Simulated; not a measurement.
# Ba2CaMoO6, r2SCAN with spin-orbit coupling: a self-consistent calculation at fixed positions

Program: an electronic-structure code (development build), plane waves with its own PAW datasets. The cell is strained, with displaced atoms. It was generated, and needn't be a real material.

## Input

Lengths are in Å, energies in eV and positions fractional. Keys for the starting density, mixing and convergence are left out.

```yaml
crystal:
  lattice:
    - [-0.011267, 4.199158, 4.185954]
    - [4.198656, -0.017873, 4.19256]
    - [4.202199, 4.209307, -0.021416]
  atoms:
    - { symbol: Ba, position: [0.172569, 0.261205, 0.298151] }
    - { symbol: Ba, position: [0.750015, 0.757327, 0.723876] }
    - { symbol: Ca, position: [0.004406, 0.976713, 0.987] }
    - { symbol: Mo, position: [0.494107, 0.494452, 0.538363] }
    - { symbol: O, position: [0.747671, 0.253625, 0.269163] }
    - { symbol: O, position: [0.23162, 0.762735, 0.259692] }
    - { symbol: O, position: [0.254828, 0.75297, 0.703001] }
    - { symbol: O, position: [0.70518, 0.310144, 0.735893] }
    - { symbol: O, position: [0.256791, 0.301517, 0.727276] }
    - { symbol: O, position: [0.726591, 0.720364, 0.285731] }
kpoints:
  mp_grid: { grid: [4, 4, 4], shift: [0.5, 0.5, 0.5] }
magnetization:
  noncollinear: true
  spin_orbit: true
scf:
  occupations: { method: fermi_dirac, width: 0.0105 }
hamiltonian:
  pseudopotentials: { kind: paw_fr }
  xc: r2scan
basis:
  ecutwfc: 500
```

## Result

- Free energy: -22108.4036 eV per cell, -2210.8404 eV per atom (its zero depends on the PAW datasets)
- Energy extrapolated to zero smearing: -22108.4036 eV per cell
- Valence electrons: 80
- k-points at the start of the run: 32
- Spin: spinor wavefunctions, with every site's spin moment under 0.01 μB

Electrons near each atom are the smooth valence density's integral over a sphere (radii in Å: Ba 1.40, Ca 1.40, Mo 1.40, O 0.95). The spheres may overlap, only waves up to 11 Å⁻¹ are summed, and the values aren't ionic charges.

| Atom | Electrons |
|---|---|
| Ba 1 | 7.39 |
| Ba 2 | 7.36 |
| Ca 3 | 8.87 |
| Mo 4 | 14.10 |
| O 5 | 5.65 |
| O 6 | 5.67 |
| O 7 | 5.84 |
| O 8 | 5.88 |
| O 9 | 5.77 |
| O 10 | 5.75 |

Long-wave Fourier components of the smooth valence density, as its integral over the cell times exp(-iG·r), in electrons:

| h k l | d, Å | Re | Im |
|---|---|---|---|
| 0 0 1 | 4.871 | -10.6 | 2.81 |
| 0 1 0 | 4.865 | -7.47 | 1.44 |
| 1 0 0 | 4.855 | -2.08 | -0.15 |
| 1 1 1 | 4.838 | -6.77 | 3.01 |
| 1 0 1 | 4.213 | 16.5 | -4.79 |
| 0 1 1 | 4.206 | 16.4 | -3.14 |
| 1 1 0 | 4.200 | 17.6 | -0.92 |
| 0 1 -1 | 2.984 | 11.4 | 3.90 |
| 1 -1 0 | 2.979 | 10.9 | -1.75 |
| 1 0 -1 | 2.977 | 9.84 | 4.97 |
| 1 1 2 | 2.974 | 10.4 | -3.23 |
| 1 2 1 | 2.967 | 10.9 | -0.17 |
| 2 1 1 | 2.965 | 10.2 | 1.14 |
| 1 -1 1 | 2.545 | -0.12 | 2.08 |

This state isn't known to be the ground state.
